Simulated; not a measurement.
# LuH2, PBE: a self-consistent calculation at fixed positions

Program: an electronic-structure code (development build), plane waves with its own PAW datasets. The cell is strained, with displaced atoms. It was generated, and needn't be a real material.

## Input

Lengths are in Å, energies in eV and positions fractional. Keys for the starting density, mixing and convergence are left out.

```yaml
crystal:
  lattice:
    - [0.010431, 2.534926, 2.532918]
    - [2.508473, 0.019723, 2.523627]
    - [2.526391, 2.543552, 0.001805]
  atoms:
    - { symbol: Lu, position: [0.985187, 0.019624, 0.97031] }
    - { symbol: H, position: [0.290757, 0.247583, 0.166051] }
    - { symbol: H, position: [0.727936, 0.83241, 0.70778] }
kpoints:
  mp_grid: { grid: [6, 6, 6], shift: [0.5, 0.5, 0.5] }
magnetization:
  spin_polarized: false
scf:
  occupations: { method: fermi_dirac }
  lower_state_search: "off"
hamiltonian:
  pseudopotentials: { kind: paw }
  xc: pbe
basis:
  ecutwfc: 420
```

## Result

- Free energy: -14765.9857 eV per cell, -4921.9952 eV per atom (its zero depends on the PAW datasets)
- Energy extrapolated to zero smearing: -14765.9774 eV per cell
- Valence electrons: 27
- k-points at the start of the run: 108
- Spin: not polarised

Electrons near each atom are the smooth valence density's integral over a sphere (radii in Å: Lu 1.40, H 0.66). The spheres may overlap, only waves up to 11 Å⁻¹ are summed, and the values aren't ionic charges.

| Atom | Electrons |
|---|---|
| Lu 1 | 22.96 |
| H 2 | 0.71 |
| H 3 | 0.70 |

Long-wave Fourier components of the smooth valence density, as its integral over the cell times exp(-iG·r), in electrons:

| h k l | d, Å | Re | Im |
|---|---|---|---|
| 1 1 1 | 2.925 | 16.4 | 2.60 |
| 0 0 1 | 2.923 | 16.8 | 3.20 |
| 1 0 0 | 2.909 | 16.5 | 1.58 |
| 0 1 0 | 2.895 | 17.0 | -2.16 |
| 1 0 1 | 2.529 | 13.6 | 3.83 |
| 1 1 0 | 2.527 | 14.2 | -0.06 |
| 0 1 1 | 2.512 | 14.1 | 0.79 |
| 1 1 2 | 1.792 | 11.2 | 4.10 |
| 2 1 1 | 1.792 | 11.6 | 2.75 |
| 1 0 -1 | 1.784 | 11.7 | -1.38 |
| 0 1 -1 | 1.784 | 11.2 | -3.86 |
| 1 2 1 | 1.779 | 11.7 | 0.24 |
| 1 -1 0 | 1.772 | 11.4 | 2.49 |
| 2 1 2 | 1.530 | 8.09 | 3.76 |

This state isn't known to be the ground state.
